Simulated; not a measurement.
# SnS4Cu2Hg, r2SCAN: a self-consistent calculation at fixed positions

Program: an electronic-structure code (development build), plane waves with its own PAW datasets. The cell is a known structure type with other elements put in, at an estimated volume. It was generated, and needn't be a real material.

## Input

Lengths are in Å, energies in eV and positions fractional. Keys for the starting density, mixing and convergence are left out.

```yaml
crystal:
  lattice:
    - [0.0, 5.542692, 0.0]
    - [5.542692, 0.0, 0.0]
    - [2.771346, 2.771346, -5.428725]
  atoms:
    - { symbol: Sn, position: [0.5, 0.5, 0.0] }
    - { symbol: S, position: [0.3973, 0.3973, 0.7236] }
    - { symbol: S, position: [0.6027, 0.1209, 0.2764] }
    - { symbol: S, position: [0.8791, 0.8791, 0.7236] }
    - { symbol: S, position: [0.1209, 0.6027, 0.2764] }
    - { symbol: Cu, position: [0.75, 0.25, 0.5] }
    - { symbol: Cu, position: [0.25, 0.75, 0.5] }
    - { symbol: Hg, position: [0.0, 0.0, 0.0] }
kpoints:
  mp_grid: { grid: [4, 4, 4], shift: [0.0, 0.0, 0.0] }
magnetization:
  spin_polarized: false
scf:
  occupations: { method: methfessel_paxton, width: 0.0227 }
  lower_state_search: "off"
hamiltonian:
  pseudopotentials: { kind: paw }
  xc: r2scan
basis:
  ecutwfc: 500
```

## Result

- Free energy: -36755.2308 eV per cell, -4594.4039 eV per atom (its zero depends on the PAW datasets)
- Energy extrapolated to zero smearing: -36755.2308 eV per cell
- Valence electrons: 96
- k-points at the start of the run: 13
- Spin: not polarised

Electrons near each atom are the smooth valence density's integral over a sphere (radii in Å: Sn 1.40, S 1.32, Cu 1.40, Hg 1.40). The spheres may overlap, only waves up to 11 Å⁻¹ are summed, and the values aren't ionic charges.

| Atom | Electrons |
|---|---|
| Sn 1 | 12.35 |
| S 2 | 5.46 |
| S 3 | 5.46 |
| S 4 | 5.46 |
| S 5 | 5.46 |
| Cu 6 | 18.75 |
| Cu 7 | 18.75 |
| Hg 8 | 18.63 |

Long-wave Fourier components of the smooth valence density, as its integral over the cell times exp(-iG·r), in electrons:

| h k l | d, Å | Re | Im |
|---|---|---|---|
| 0 0 1 | 5.429 | -9.37 | 0.00 |
| 0 1 0 | 4.937 | 4.89 | 0.00 |
| 0 1 1 | 4.937 | 4.89 | 0.00 |
| 1 0 0 | 4.937 | 4.89 | 0.00 |
| 1 0 1 | 4.937 | 4.89 | 0.00 |
| 1 1 1 | 3.919 | -7.56 | 0.00 |
| 1 -1 0 | 3.919 | -7.56 | 0.00 |
| 1 1 0 | 3.178 | 51.4 | 11.3 |
| 1 1 2 | 3.178 | 51.4 | -11.3 |
| 1 -1 1 | 3.178 | 51.4 | 11.3 |
| 1 -1 -1 | 3.178 | 51.4 | -11.3 |
| 0 1 2 | 3.030 | 5.04 | 0.00 |
| 0 1 -1 | 3.030 | 5.04 | 0.00 |
| 1 0 2 | 3.030 | 5.04 | 0.00 |

This state isn't known to be the ground state.
